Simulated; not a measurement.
# SnSe4Cu2Pd, a composed functional: a self-consistent calculation at fixed positions

Program: an electronic-structure code (development build), plane waves with its own PAW datasets. The cell is a known structure type with other elements put in, at an estimated volume. It was generated, and needn't be a real material.

## Input

Lengths are in Å, energies in eV and positions fractional. Keys for the starting density, mixing and convergence are left out.

```yaml
crystal:
  lattice:
    - [0.0, 5.623889, 0.0]
    - [5.623889, 0.0, 0.0]
    - [2.811945, 2.811945, -5.508253]
  atoms:
    - { symbol: Sn, position: [0.5, 0.5, 0.0] }
    - { symbol: Se, position: [0.3973, 0.3973, 0.7236] }
    - { symbol: Se, position: [0.6027, 0.1209, 0.2764] }
    - { symbol: Se, position: [0.8791, 0.8791, 0.7236] }
    - { symbol: Se, position: [0.1209, 0.6027, 0.2764] }
    - { symbol: Cu, position: [0.75, 0.25, 0.5] }
    - { symbol: Cu, position: [0.25, 0.75, 0.5] }
    - { symbol: Pd, position: [0.0, 0.0, 0.0] }
kpoints:
  mp_grid: { grid: [4, 4, 3], shift: [0.0, 0.0, 0.0] }
magnetization:
  spin_polarized: false
scf:
  occupations: { method: fermi_dirac }
  lower_state_search: "off"
hamiltonian:
  pseudopotentials: { kind: paw }
  xc: { exchange: r2scan, correlation: pbe }
basis:
  ecutwfc: 500
```

## Result

- Free energy: -48197.1931 eV per cell, -6024.6491 eV per atom (its zero depends on the PAW datasets)
- Energy extrapolated to zero smearing: -48197.1007 eV per cell
- Valence electrons: 134
- k-points at the start of the run: 17
- Spin: not polarised

Electrons near each atom are the smooth valence density's integral over a sphere (radii in Å: Sn 1.40, Se 1.40, Cu 1.40, Pd 1.40). The spheres may overlap, only waves up to 11 Å⁻¹ are summed, and the values aren't ionic charges.

| Atom | Electrons |
|---|---|
| Sn 1 | 12.46 |
| Se 2 | 15.27 |
| Se 3 | 15.27 |
| Se 4 | 15.27 |
| Se 5 | 15.27 |
| Cu 6 | 18.77 |
| Cu 7 | 18.77 |
| Pd 8 | 17.22 |

Long-wave Fourier components of the smooth valence density, as its integral over the cell times exp(-iG·r), in electrons:

| h k l | d, Å | Re | Im |
|---|---|---|---|
| 0 0 1 | 5.508 | -16.9 | 0.00 |
| 0 1 1 | 5.009 | 2.20 | 0.00 |
| 1 0 1 | 5.009 | 2.20 | 0.00 |
| 0 1 0 | 5.009 | 2.20 | 0.00 |
| 1 0 0 | 5.009 | 2.20 | 0.00 |
| 1 1 1 | 3.977 | -8.40 | 0.00 |
| 1 -1 0 | 3.977 | -8.40 | 0.00 |
| 1 1 2 | 3.224 | 50.9 | -44.8 |
| 1 1 0 | 3.224 | 50.9 | 44.8 |
| 1 -1 1 | 3.224 | 50.9 | 44.8 |
| 1 -1 -1 | 3.224 | 50.9 | -44.8 |
| 0 1 2 | 3.075 | 5.88 | 0.00 |
| 0 1 -1 | 3.075 | 5.88 | 0.00 |
| 1 0 2 | 3.075 | 5.88 | 0.00 |

This state isn't known to be the ground state.
